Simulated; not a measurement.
# Sr2F2Zn2P2, r2SCAN: a self-consistent calculation at fixed positions

Program: an electronic-structure code (development build), plane waves with its own PAW datasets. The cell is strained, with displaced atoms. It was generated, and needn't be a real material.

## Input

Lengths are in Å, energies in eV and positions fractional. Keys for the starting density, mixing and convergence are left out.

```yaml
crystal:
  lattice:
    - [4.129319, 0.058105, -0.032566]
    - [0.058105, 4.041481, 0.024245]
    - [-0.072792, 0.054193, 8.835609]
  atoms:
    - { symbol: Sr, position: [0.242471, 0.242661, 0.351989] }
    - { symbol: Sr, position: [0.75128, 0.748559, 0.658711] }
    - { symbol: F, position: [0.250197, 0.758844, 0.500735] }
    - { symbol: F, position: [0.749198, 0.243075, 0.498031] }
    - { symbol: Zn, position: [0.250784, 0.754247, 0.997519] }
    - { symbol: Zn, position: [0.741517, 0.257818, 0.999252] }
    - { symbol: P, position: [0.748572, 0.744913, 0.162565] }
    - { symbol: P, position: [0.24222, 0.264618, 0.834355] }
kpoints:
  mp_grid: { grid: [4, 5, 2], shift: [0.0, 0.0, 0.0] }
magnetization:
  spin_polarized: false
scf:
  occupations: { method: fermi_dirac, width: 0.0571 }
  lower_state_search: "off"
hamiltonian:
  pseudopotentials: { kind: paw }
  xc: r2scan
basis:
  ecutwfc: 500
```

## Result

- Free energy: -16910.4118 eV per cell, -2113.8015 eV per atom (its zero depends on the PAW datasets)
- Energy extrapolated to zero smearing: -16910.4118 eV per cell
- Valence electrons: 68
- k-points at the start of the run: 22
- Spin: not polarised

Electrons near each atom are the smooth valence density's integral over a sphere (radii in Å: Sr 1.40, F 0.96, Zn 1.40, P 1.39). The spheres may overlap, only waves up to 11 Å⁻¹ are summed, and the values aren't ionic charges.

| Atom | Electrons |
|---|---|
| Sr 1 | 8.07 |
| Sr 2 | 8.03 |
| F 3 | 6.77 |
| F 4 | 6.77 |
| Zn 5 | 11.31 |
| Zn 6 | 11.32 |
| P 7 | 4.61 |
| P 8 | 4.63 |

Long-wave Fourier components of the smooth valence density, as its integral over the cell times exp(-iG·r), in electrons:

| h k l | d, Å | Re | Im |
|---|---|---|---|
| 0 0 1 | 8.834 | 3.62 | 0.56 |
| 0 0 2 | 4.417 | 24.9 | 0.76 |
| 1 0 0 | 4.128 | -0.13 | -0.01 |
| 0 1 0 | 4.040 | 0.25 | 0.01 |
| 1 0 -1 | 3.763 | 3.94 | 0.41 |
| 1 0 1 | 3.716 | -5.20 | 0.31 |
| 0 1 1 | 3.692 | -6.10 | -0.02 |
| 0 1 -1 | 3.657 | 3.86 | 0.77 |
| 1 0 -2 | 3.041 | -12.8 | -0.80 |
| 0 1 2 | 3.000 | 12.3 | -0.36 |
| 1 0 2 | 2.991 | 11.2 | -0.26 |
| 0 1 -2 | 2.963 | -11.2 | -0.66 |
| 0 0 3 | 2.945 | 11.0 | -0.62 |
| 1 1 0 | 2.929 | 15.1 | -0.70 |

This state isn't known to be the ground state.
